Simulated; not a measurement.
# Se8Mo4In, PBE: a self-consistent calculation at fixed positions

Program: an electronic-structure code (development build), plane waves with its own PAW datasets. The cell is a crystal's, with a point defect. It was generated, and needn't be a real material.

## Input

Lengths are in Å, energies in eV and positions fractional. Keys for the starting density, mixing and convergence are left out.

```yaml
crystal:
  lattice:
    - [7.076566, -0.005641, 0.021805]
    - [-1.795838, 6.505307, 0.120563]
    - [-0.202891, -3.371218, 5.909169]
  atoms:
    - { symbol: Se, position: [0.698988, 0.520596, 0.134617] }
    - { symbol: Se, position: [0.257726, 0.485482, 0.855509] }
    - { symbol: Se, position: [0.235773, 0.437116, 0.391306] }
    - { symbol: Se, position: [0.763907, 0.526272, 0.637269] }
    - { symbol: Mo, position: [0.485732, 0.325803, 0.338802] }
    - { symbol: Mo, position: [0.492755, 0.742314, 0.76037] }
    - { symbol: Se, position: [0.216366, 0.921558, 0.345608] }
    - { symbol: Se, position: [0.755239, 0.971468, 0.576309] }
    - { symbol: Mo, position: [0.487052, 0.748102, 0.332845] }
    - { symbol: Mo, position: [0.517096, 0.253007, 0.710308] }
    - { symbol: Se, position: [0.740972, 0.033061, 0.138872] }
    - { symbol: Se, position: [0.319091, 0.00588, 0.900414] }
    - { symbol: In, position: [0.024926, 0.136598, 0.965548] }
kpoints:
  mp_grid: { grid: [3, 3, 3], shift: [0.0, 0.5, 0.0] }
magnetization:
  spin_polarized: false
scf:
  occupations: { method: fermi_dirac }
  lower_state_search: "off"
hamiltonian:
  pseudopotentials: { kind: paw }
  xc: pbe
basis:
  ecutwfc: 420
```

## Result

- Free energy: -69175.3652 eV per cell, -5321.1819 eV per atom (its zero depends on the PAW datasets)
- Energy extrapolated to zero smearing: -69175.2691 eV per cell
- Valence electrons: 197
- k-points at the start of the run: 14
- Spin: not polarised

Electrons near each atom are the smooth valence density's integral over a sphere (radii in Å: Se 1.40, Mo 1.40, In 1.40). The spheres may overlap, only waves up to 11 Å⁻¹ are summed, and the values aren't ionic charges.

| Atom | Electrons |
|---|---|
| Se 1 | 15.16 |
| Se 2 | 15.12 |
| Se 3 | 15.67 |
| Se 4 | 15.24 |
| Mo 5 | 13.18 |
| Mo 6 | 12.88 |
| Se 7 | 14.98 |
| Se 8 | 15.41 |
| Mo 9 | 13.04 |
| Mo 10 | 12.60 |
| Se 11 | 15.08 |
| Se 12 | 15.38 |
| In 13 | 11.59 |

Long-wave Fourier components of the smooth valence density, as its integral over the cell times exp(-iG·r), in electrons:

| h k l | d, Å | Re | Im |
|---|---|---|---|
| 1 0 0 | 6.718 | -43.7 | -2.14 |
| 0 0 1 | 5.974 | -5.70 | -0.10 |
| 0 1 -1 | 5.715 | 9.61 | -6.10 |
| 0 1 0 | 5.712 | -0.02 | -3.68 |
| 1 -1 0 | 5.235 | 15.6 | 9.92 |
| 1 0 -1 | 4.903 | 10.9 | -2.07 |
| 1 -1 1 | 4.712 | -1.64 | -2.08 |
| 1 0 1 | 4.125 | 9.88 | -6.95 |
| 1 1 -1 | 4.065 | 2.70 | -4.40 |
| 1 1 0 | 3.803 | 6.77 | -5.15 |
| 1 -1 -1 | 3.451 | 0.15 | 4.79 |
| 0 1 -2 | 3.398 | 15.5 | -9.00 |
| 2 -1 0 | 3.397 | 5.96 | 14.4 |
| 0 1 1 | 3.396 | 11.1 | -11.5 |

This state isn't known to be the ground state.
